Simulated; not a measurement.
# Se4As4Ti4, r2SCAN: a self-consistent calculation at fixed positions

Program: an electronic-structure code (development build), plane waves with its own PAW datasets. The cell is a known structure type with other elements put in, then strained and with its atoms displaced. It was generated, and needn't be a real material.

## Input

Lengths are in Å, energies in eV and positions fractional. Keys for the starting density, mixing and convergence are left out.

```yaml
crystal:
  lattice:
    - [3.60284, 0.038715, 0.053469]
    - [0.03872, 3.791074, -0.041982]
    - [0.233771, -0.183529, 16.745453]
  atoms:
    - { symbol: Se, position: [0.300011, 0.73088, 0.162074] }
    - { symbol: Se, position: [0.224201, 0.727215, 0.67167] }
    - { symbol: Se, position: [0.785036, 0.253884, 0.811031] }
    - { symbol: Se, position: [0.734463, 0.176064, 0.319012] }
    - { symbol: As, position: [0.152224, 0.263506, 0.011994] }
    - { symbol: As, position: [0.265756, 0.253552, 0.509854] }
    - { symbol: As, position: [0.727839, 0.749379, 0.00115] }
    - { symbol: As, position: [0.754207, 0.788166, 0.483603] }
    - { symbol: Ti, position: [0.286766, 0.699783, 0.363289] }
    - { symbol: Ti, position: [0.253335, 0.788313, 0.851612] }
    - { symbol: Ti, position: [0.800098, 0.21628, 0.653089] }
    - { symbol: Ti, position: [0.736505, 0.27631, 0.142862] }
kpoints:
  mp_grid: { grid: [5, 5, 1], shift: [0.5, 0.0, 0.5] }
magnetization:
  spin_polarized: false
scf:
  occupations: { method: fermi_dirac }
  lower_state_search: "off"
hamiltonian:
  pseudopotentials: { kind: paw }
  xc: r2scan
basis:
  ecutwfc: 500
```

## Result

- Free energy: -51394.9047 eV per cell, -4282.9087 eV per atom (its zero depends on the PAW datasets)
- Energy extrapolated to zero smearing: -51394.6702 eV per cell
- Valence electrons: 172
- k-points at the start of the run: 13
- Spin: not polarised

Electrons near each atom are the smooth valence density's integral over a sphere (radii in Å: Se 1.40, As 1.40, Ti 1.40). The spheres may overlap, only waves up to 11 Å⁻¹ are summed, and the values aren't ionic charges.

| Atom | Electrons |
|---|---|
| Se 1 | 15.28 |
| Se 2 | 15.27 |
| Se 3 | 15.22 |
| Se 4 | 15.17 |
| As 5 | 14.25 |
| As 6 | 14.11 |
| As 7 | 14.18 |
| As 8 | 14.19 |
| Ti 9 | 10.71 |
| Ti 10 | 10.60 |
| Ti 11 | 10.81 |
| Ti 12 | 10.87 |

Long-wave Fourier components of the smooth valence density, as its integral over the cell times exp(-iG·r), in electrons:

| h k l | d, Å | Re | Im |
|---|---|---|---|
| 0 0 1 | 16.737 | 0.09 | -0.05 |
| 0 0 2 | 8.368 | 8.94 | -4.89 |
| 0 0 3 | 5.579 | 0.91 | -13.2 |
| 0 0 4 | 4.184 | 0.71 | -3.20 |
| 0 1 0 | 3.790 | 3.22 | 0.44 |
| 0 1 -1 | 3.714 | -6.69 | -0.15 |
| 0 1 1 | 3.678 | -2.84 | 0.54 |
| 1 0 0 | 3.601 | 3.56 | 2.24 |
| 1 0 1 | 3.542 | 5.90 | 13.7 |
| 1 0 -1 | 3.500 | 0.99 | -9.90 |
| 0 1 -2 | 3.482 | -2.43 | -1.95 |
| 0 1 2 | 3.423 | 0.82 | 10.8 |
| 0 0 5 | 3.347 | -0.27 | -2.85 |
| 1 0 2 | 3.343 | -8.39 | -5.22 |

This state isn't known to be the ground state.
